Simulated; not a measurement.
# CsRu4, r2SCAN: a self-consistent calculation at fixed positions

Program: an electronic-structure code (development build), plane waves with its own PAW datasets. The system is an isolated atom, molecule or cluster in a periodic box.

## Input

Lengths are in Å, energies in eV and positions fractional. Keys for the starting density, mixing and convergence are left out.

```yaml
crystal:
  lattice:
    - [10.371436, 0.0, 0.0]
    - [0.0, 11.640499, 0.0]
    - [0.0, 0.0, 13.51792]
  atoms:
    - { symbol: Cs, position: [0.39055897, 0.406706954, 0.503317307] }
    - { symbol: Ru, position: [0.394697748, 0.467091454, 0.299650936] }
    - { symbol: Ru, position: [0.395149246, 0.3479797, 0.700349064] }
    - { symbol: Ru, position: [0.405454658, 0.6520203, 0.480246905] }
    - { symbol: Ru, position: [0.60944103, 0.474302021, 0.582739707] }
kpoints:
  mp_grid: { grid: [1, 1, 1], shift: [0.0, 0.0, 0.0] }
magnetization:
  spin_polarized: false
scf:
  occupations: { method: fermi_dirac, width: 0.0159 }
  lower_state_search: "off"
hamiltonian:
  pseudopotentials: { kind: paw }
  xc: r2scan
basis:
  ecutwfc: 500
```

## Result

- Free energy: -29221.2552 eV per cell, -5844.2510 eV per atom (its zero depends on the PAW datasets)
- Energy extrapolated to zero smearing: -29221.2438 eV per cell
- Valence electrons: 73
- k-points at the start of the run: 1
- Spin: not polarised

Electrons near each atom are the smooth valence density's integral over a sphere (radii in Å: Cs 1.40, Ru 1.40). The spheres may overlap, only waves up to 11 Å⁻¹ are summed, and the values aren't ionic charges.

| Atom | Electrons |
|---|---|
| Cs 1 | 6.84 |
| Ru 2 | 14.66 |
| Ru 3 | 14.71 |
| Ru 4 | 14.63 |
| Ru 5 | 14.72 |

Long-wave Fourier components of the smooth valence density, as its integral over the cell times exp(-iG·r), in electrons:

| h k l | d, Å | Re | Im |
|---|---|---|---|
| 0 0 1 | 13.518 | -47.0 | 5.95 |
| 0 1 0 | 11.640 | -55.1 | -10.1 |
| 1 0 0 | 10.371 | -55.0 | -22.6 |
| 0 1 1 | 8.821 | 46.8 | -1.68 |
| 0 1 -1 | 8.821 | 23.6 | -0.36 |
| 1 0 1 | 8.229 | 29.8 | 6.09 |
| 1 0 -1 | 8.229 | 41.0 | 15.0 |
| 1 1 0 | 7.744 | 37.8 | 20.6 |
| 1 -1 0 | 7.744 | 44.8 | 6.71 |
| 0 0 2 | 6.759 | 4.80 | -9.05 |
| 1 1 1 | 6.719 | -29.4 | -8.14 |
| 1 1 -1 | 6.719 | -28.3 | 1.31 |
| 1 -1 1 | 6.719 | -6.86 | -0.69 |
| 1 -1 -1 | 6.719 | -41.0 | -11.9 |

This state isn't known to be the ground state.
